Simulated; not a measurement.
# Sb4Se4I4, PBE: a self-consistent calculation at fixed positions

Program: an electronic-structure code (development build), plane waves with its own PAW datasets. The cell matches entry 1008204 of the Crystallography Open Database, at 1.031 times its volume per atom.

## Input

Lengths are in Å, energies in eV and positions fractional. Keys for the starting density, mixing and convergence are left out.

```yaml
crystal:
  lattice:
    - [8.787833, 0.0, 0.0]
    - [0.0, 4.169623, 0.0]
    - [0.0, 0.0, 10.519535]
  atoms:
    - { symbol: Sb, position: [0.1183, 0.25, 0.1285] }
    - { symbol: Sb, position: [0.3817, 0.75, 0.6285] }
    - { symbol: Sb, position: [0.6183, 0.25, 0.3715] }
    - { symbol: Sb, position: [0.8817, 0.75, 0.8715] }
    - { symbol: Se, position: [0.8346, 0.25, 0.0482] }
    - { symbol: Se, position: [0.6654, 0.75, 0.5482] }
    - { symbol: Se, position: [0.3346, 0.25, 0.4518] }
    - { symbol: Se, position: [0.1654, 0.75, 0.9518] }
    - { symbol: I, position: [0.5156, 0.25, 0.8265] }
    - { symbol: I, position: [0.9844, 0.75, 0.3265] }
    - { symbol: I, position: [0.0156, 0.25, 0.6735] }
    - { symbol: I, position: [0.4844, 0.75, 0.1735] }
kpoints:
  mp_grid: { grid: [2, 4, 2], shift: [0.5, 0.5, 0.0] }
magnetization:
  spin_polarized: false
scf:
  occupations: { method: fermi_dirac }
  lower_state_search: "off"
hamiltonian:
  pseudopotentials: { kind: paw }
  xc: pbe
basis:
  ecutwfc: 420
```

## Result

- Free energy: -77869.6810 eV per cell, -6489.1401 eV per atom (its zero depends on the PAW datasets)
- Energy extrapolated to zero smearing: -77869.6809 eV per cell
- Valence electrons: 192
- k-points at the start of the run: 4
- Spin: not polarised

Electrons near each atom are the smooth valence density's integral over a sphere (radii in Å: Sb 1.40, Se 1.40, I 1.40). The spheres may overlap, only waves up to 11 Å⁻¹ are summed, and the values aren't ionic charges.

| Atom | Electrons |
|---|---|
| Sb 1 | 12.87 |
| Sb 2 | 12.87 |
| Sb 3 | 12.87 |
| Sb 4 | 12.87 |
| Se 5 | 14.95 |
| Se 6 | 14.95 |
| Se 7 | 14.95 |
| Se 8 | 14.95 |
| I 9 | 15.05 |
| I 10 | 15.05 |
| I 11 | 15.05 |
| I 12 | 15.05 |

Long-wave Fourier components of the smooth valence density, as its integral over the cell times exp(-iG·r), in electrons:

| h k l | d, Å | Re | Im |
|---|---|---|---|
| 1 0 1 | 6.744 | 27.1 | 0.00 |
| 1 0 -1 | 6.744 | 27.1 | 0.00 |
| 0 0 2 | 5.260 | 11.2 | 0.00 |
| 1 0 2 | 4.513 | -8.85 | 0.00 |
| 1 0 -2 | 4.513 | 8.85 | 0.00 |
| 2 0 0 | 4.394 | 29.4 | 0.00 |
| 2 0 1 | 4.054 | -9.08 | 0.00 |
| 2 0 -1 | 4.054 | 9.08 | 0.00 |
| 0 1 1 | 3.876 | -1.91 | 0.00 |
| 0 1 -1 | 3.876 | 1.91 | 0.00 |
| 1 1 1 | 3.546 | 22.8 | 0.00 |
| 1 1 -1 | 3.546 | 22.8 | 0.00 |
| 1 -1 1 | 3.546 | -22.8 | 0.00 |
| 1 -1 -1 | 3.546 | -22.8 | 0.00 |

This state isn't known to be the ground state.
